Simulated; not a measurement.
# Na2O2Hg, a composed functional: a self-consistent calculation at fixed positions

Program: an electronic-structure code (development build), plane waves with its own PAW datasets. The cell is strained, with displaced atoms. It was generated, and needn't be a real material.

## Input

Lengths are in Å, energies in eV and positions fractional. Keys for the starting density, mixing and convergence are left out.

```yaml
crystal:
  lattice:
    - [0.00603, 3.37773, 0.000605]
    - [3.391815, 0.00603, -0.002824]
    - [1.704425, 1.690702, -6.56064]
  atoms:
    - { symbol: Na, position: [0.276394, 0.382041, 0.369648] }
    - { symbol: Na, position: [0.699703, 0.637819, 0.615617] }
    - { symbol: O, position: [0.110278, 0.102287, 0.695] }
    - { symbol: O, position: [0.880804, 0.882362, 0.289223] }
    - { symbol: Hg, position: [0.936253, 0.021017, 0.988582] }
kpoints:
  mp_grid: { grid: [3, 3, 2], shift: [0, 0, 0] }
magnetization:
  spin_polarized: false
scf:
  occupations: { method: methfessel_paxton, width: 0.0281 }
hamiltonian:
  pseudopotentials: { kind: paw }
  xc:
    exchange: pbe
    correlation: pbe
    exx: { coeff: 0.382, omega: 0.114 }
basis:
  ecutwfc: 420
```

## Result

The hybrid ran on the mesh above. Its free energy and density were then corrected to a 6×6×3 mesh, by adding the change that a PBE run showed between the two meshes.

- Free energy: -17925.7777 eV per cell, -3585.1555 eV per atom (its zero depends on the PAW datasets)
- Valence electrons: 50
- k-points at the start of the run: 10
- Spin: not polarised

Electrons near each atom are the smooth valence density's integral over a sphere (radii in Å: Na 1.40, O 0.95, Hg 1.40). The spheres may overlap, only waves up to 11 Å⁻¹ are summed, and the values aren't ionic charges.

| Atom | Electrons |
|---|---|
| Na 1 | 8.52 |
| Na 2 | 8.50 |
| O 3 | 5.71 |
| O 4 | 5.68 |
| Hg 5 | 18.89 |

Long-wave Fourier components of the smooth valence density, as the integral over the cell of the density times exp(-iG·r), in electrons:

| h k l | d, Å | Re | Im |
|---|---|---|---|
| 0 0 1 | 6.559 | 2.53 | 0.54 |
| 0 1 1 | 3.285 | 17.0 | -0.44 |
| 0 1 0 | 3.283 | 11.1 | -0.80 |
| 0 0 2 | 3.280 | 5.42 | 1.13 |
| 1 0 0 | 3.271 | 16.3 | 5.16 |
| 1 0 1 | 3.271 | 8.87 | 5.51 |
| 0 1 2 | 2.682 | 12.0 | -0.85 |
| 0 1 -1 | 2.678 | 16.7 | -3.65 |
| 1 0 -1 | 2.674 | 14.3 | 4.10 |
| 1 0 2 | 2.673 | 13.5 | 6.84 |
| 1 1 1 | 2.398 | 27.7 | 4.86 |
| 1 -1 0 | 2.389 | 26.2 | 6.32 |
| 1 1 2 | 2.253 | -6.16 | 1.82 |
| 1 1 0 | 2.251 | 3.72 | 2.43 |

This state isn't known to be the ground state.
